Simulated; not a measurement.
# Tm2Pb6, r2SCAN +U: a self-consistent calculation at fixed positions

Program: an electronic-structure code (development build), plane waves with its own PAW datasets. The cell is strained, with displaced atoms. It was generated, and needn't be a real material.

## Input

Lengths are in Å, energies in eV and positions fractional. Keys for the starting density, mixing and convergence are left out.

```yaml
crystal:
  lattice:
    - [9.553862, -0.000924, 0.022123]
    - [-0.000462, 4.796587, -0.002621]
    - [0.011062, -0.002621, 4.811055]
  atoms:
    - { symbol: Tm, position: [0.006351, 0.01374, 0.983476], spin: 2.0 }
    - { symbol: Tm, position: [0.489908, 0.016496, 0.982475], spin: 2.0 }
    - { symbol: Pb, position: [0.009458, 0.482515, 0.496359] }
    - { symbol: Pb, position: [0.50139, 0.495902, 0.499386] }
    - { symbol: Pb, position: [0.251567, 0.014429, 0.470599] }
    - { symbol: Pb, position: [0.761647, 0.010971, 0.514093] }
    - { symbol: Pb, position: [0.247995, 0.510876, 0.014098] }
    - { symbol: Pb, position: [0.742696, 0.475521, 0.976297] }
kpoints:
  mp_grid: { grid: [2, 4, 4], shift: [0.5, 0.5, 0.0] }
magnetization:
  spin_polarized: true
scf:
  occupations: { method: cold, width: 0.0222 }
hamiltonian:
  pseudopotentials: { kind: paw }
  xc: r2scan
  hubbard: { projectors: atomic, sites: [{ species: Tm, l: f, u_eff: 4.95 }] }
basis:
  ecutwfc: 500
```

## Result

- Free energy: -97372.7340 eV per cell, -12171.5918 eV per atom (its zero depends on the PAW datasets)
- Energy extrapolated to zero smearing: -97372.7341 eV per cell
- Valence electrons: 130
- k-points at the start of the run: 16
- Spin: collinear
- Total spin moment of the cell: about 2.1 μB

Electrons near each atom are the smooth valence density's integral over a sphere (radii in Å: Tm 1.40, Pb 1.40). The spheres may overlap, only waves up to 11 Å⁻¹ are summed, and the values aren't ionic charges. The spin moments are the program's own, from other spheres that don't overlap.

| Atom | Electrons | Spin moment, μB |
|---|---|---|
| Tm 1 | 20.94 | 1.05 |
| Tm 2 | 20.93 | 1.06 |
| Pb 3 | 12.09 | -0.01 |
| Pb 4 | 12.07 | -0.01 |
| Pb 5 | 12.10 | -0.01 |
| Pb 6 | 12.07 | -0.01 |
| Pb 7 | 12.10 | 0.01 |
| Pb 8 | 12.09 | 0.01 |

Long-wave Fourier components of the smooth valence density, as its integral over the cell times exp(-iG·r), in electrons:

| h k l | d, Å | Re | Im |
|---|---|---|---|
| 1 0 0 | 9.554 | 0.39 | -2.98 |
| 0 0 1 | 4.811 | 17.2 | 3.48 |
| 0 1 0 | 4.797 | 17.3 | -7.73 |
| 2 0 0 | 4.777 | 17.2 | -0.02 |
| 1 0 1 | 4.305 | -5.80 | -1.91 |
| 1 0 -1 | 4.289 | 3.99 | -1.31 |
| 1 -1 0 | 4.287 | -0.67 | -0.86 |
| 1 1 0 | 4.286 | 2.83 | -1.82 |
| 0 1 -1 | 3.399 | 16.4 | -3.97 |
| 2 0 1 | 3.398 | 16.2 | 3.25 |
| 0 1 1 | 3.395 | 17.3 | 1.08 |
| 2 -1 0 | 3.385 | 16.6 | 6.58 |
| 2 1 0 | 3.384 | 16.5 | 2.00 |
| 2 0 -1 | 3.382 | 16.5 | -4.10 |

This state isn't known to be the ground state. An open f shell has many self-consistent states, and a run often ends in a higher one.
